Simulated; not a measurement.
# Sn8Ru2Li2, a composed functional: a self-consistent calculation at fixed positions

Program: an electronic-structure code (development build), plane waves with its own PAW datasets. The cell matches entry 1536686 of the Crystallography Open Database, at 0.979 times its volume per atom.

## Input

Lengths are in Å, energies in eV and positions fractional. Keys for the starting density, mixing and convergence are left out.

```yaml
crystal:
  lattice:
    - [-3.28963198, 3.28963198, 5.54542359]
    - [3.28963198, -3.28963198, 5.54542359]
    - [3.28963198, 3.28963198, -5.54542359]
  atoms:
    - { symbol: Sn, position: [0.70283, 0.52337, 0.5] }
    - { symbol: Sn, position: [0.52337, 0.02337, 0.82054] }
    - { symbol: Sn, position: [0.02337, 0.20283, 0.5] }
    - { symbol: Sn, position: [0.20283, 0.70283, 0.17946] }
    - { symbol: Sn, position: [0.79717, 0.29717, 0.82054] }
    - { symbol: Sn, position: [0.97663, 0.79717, 0.5] }
    - { symbol: Sn, position: [0.47663, 0.97663, 0.17946] }
    - { symbol: Sn, position: [0.29717, 0.47663, 0.5] }
    - { symbol: Ru, position: [0.25, 0.25, 0.0] }
    - { symbol: Ru, position: [0.75, 0.75, 0.0] }
    - { symbol: Li, position: [0.0, 0.0, 0.0] }
    - { symbol: Li, position: [0.5, 0.5, 0.0] }
kpoints:
  mp_grid: { grid: [3, 3, 4], shift: [0.0, 0.0, 0.0] }
magnetization:
  spin_polarized: false
scf:
  occupations: { method: fermi_dirac }
  lower_state_search: "off"
hamiltonian:
  pseudopotentials: { kind: paw }
  xc: { exchange: { slater: 0.79, pbe: 0.21 }, correlation: lyp }
basis:
  ecutwfc: 420
```

## Result

- Free energy: -58778.3388 eV per cell, -4898.1949 eV per atom (its zero depends on the PAW datasets)
- Energy extrapolated to zero smearing: -58778.2566 eV per cell
- Valence electrons: 150
- k-points at the start of the run: 14
- Spin: not polarised

Electrons near each atom are the smooth valence density's integral over a sphere (radii in Å: Sn 1.40, Ru 1.40, Li 1.40). The spheres may overlap, only waves up to 11 Å⁻¹ are summed, and the values aren't ionic charges.

| Atom | Electrons |
|---|---|
| Sn 1 | 12.35 |
| Sn 2 | 12.35 |
| Sn 3 | 12.35 |
| Sn 4 | 12.35 |
| Sn 5 | 12.35 |
| Sn 6 | 12.35 |
| Sn 7 | 12.35 |
| Sn 8 | 12.35 |
| Ru 9 | 15.25 |
| Ru 10 | 15.25 |
| Li 11 | 2.93 |
| Li 12 | 2.93 |

Long-wave Fourier components of the smooth valence density, as its integral over the cell times exp(-iG·r), in electrons:

| h k l | d, Å | Re | Im |
|---|---|---|---|
| 1 1 -1 | 5.545 | -36.3 | 0.00 |
| 0 0 1 | 4.652 | 5.66 | 0.00 |
| 1 -1 0 | 4.652 | 5.66 | 0.00 |
| 0 2 -1 | 3.564 | -15.0 | 0.00 |
| 1 1 0 | 3.564 | -15.0 | 0.00 |
| 1 1 -2 | 3.564 | -15.0 | 0.00 |
| 2 0 -1 | 3.564 | -15.0 | 0.00 |
| 1 -1 1 | 3.290 | -5.09 | 0.00 |
| 1 -1 -1 | 3.290 | -5.09 | 0.00 |
| 0 1 1 | 2.844 | 31.0 | 0.00 |
| 0 1 -2 | 2.844 | -31.0 | 0.00 |
| 1 0 1 | 2.844 | -31.0 | 0.00 |
| 1 0 -2 | 2.844 | 31.0 | 0.00 |
| 1 -2 0 | 2.844 | -31.0 | 0.00 |

This state isn't known to be the ground state.
